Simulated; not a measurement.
# AlPO4, r2SCAN: a self-consistent calculation at fixed positions

Program: an electronic-structure code (development build), plane waves with its own PAW datasets. The cell is strained, with displaced atoms. It was generated, and needn't be a real material.

## Input

Lengths are in Å, energies in eV and positions fractional. Keys for the starting density, mixing and convergence are left out.

```yaml
crystal:
  lattice:
    - [3.816684, 0.035844, -0.038831]
    - [0.023404, 2.542776, 0.064781]
    - [0.141281, 0.105935, 4.064727]
  atoms:
    - { symbol: Al, position: [0.004071, 0.025993, 0.990752] }
    - { symbol: P, position: [0.505212, 0.510746, 0.519271] }
    - { symbol: O, position: [0.683128, 0.026764, 0.316853] }
    - { symbol: O, position: [0.322319, 0.002593, 0.670919] }
    - { symbol: O, position: [0.78364, 0.577377, 0.804299] }
    - { symbol: O, position: [0.231811, 0.543398, 0.189076] }
kpoints:
  mp_grid: { grid: [5, 7, 5], shift: [0.0, 0.0, 0.5] }
magnetization:
  spin_polarized: false
scf:
  occupations: { method: fermi_dirac, width: 0.0117 }
  lower_state_search: "off"
hamiltonian:
  pseudopotentials: { kind: paw }
  xc: r2scan
basis:
  ecutwfc: 500
```

## Result

- Free energy: -3575.2642 eV per cell, -595.8774 eV per atom (its zero depends on the PAW datasets)
- Energy extrapolated to zero smearing: -3575.2642 eV per cell
- Valence electrons: 32
- k-points at the start of the run: 88
- Spin: not polarised

Electrons near each atom are the smooth valence density's integral over a sphere (radii in Å: Al 1.40, P 1.39, O 0.95). The spheres may overlap, only waves up to 11 Å⁻¹ are summed, and the values aren't ionic charges.

| Atom | Electrons |
|---|---|
| Al 1 | 6.49 |
| P 2 | 10.58 |
| O 3 | 6.23 |
| O 4 | 6.35 |
| O 5 | 6.23 |
| O 6 | 6.14 |

Long-wave Fourier components of the smooth valence density, as the integral over the cell of the density times exp(-iG·r), in electrons:

| h k l | d, Å | Re | Im |
|---|---|---|---|
| 0 0 1 | 4.062 | -2.18 | 0.17 |
| 1 0 0 | 3.815 | -3.88 | 0.04 |
| 1 0 1 | 2.815 | 2.62 | 0.17 |
| 1 0 -1 | 2.748 | 4.69 | -0.23 |
| 0 1 0 | 2.540 | -0.16 | 2.29 |
| 0 1 1 | 2.205 | -6.04 | 1.23 |
| 1 1 0 | 2.131 | -3.57 | 0.94 |
| 0 1 -1 | 2.106 | -3.63 | 1.03 |
| 1 -1 0 | 2.098 | -3.21 | -0.41 |
| 0 0 2 | 2.031 | -8.31 | -0.60 |
| 1 1 1 | 1.933 | 10.2 | -2.31 |
| 2 0 0 | 1.908 | -9.08 | 0.68 |
| 1 -1 -1 | 1.887 | -8.93 | -1.87 |
| 1 1 -1 | 1.845 | -9.15 | 3.06 |

This state isn't known to be the ground state.
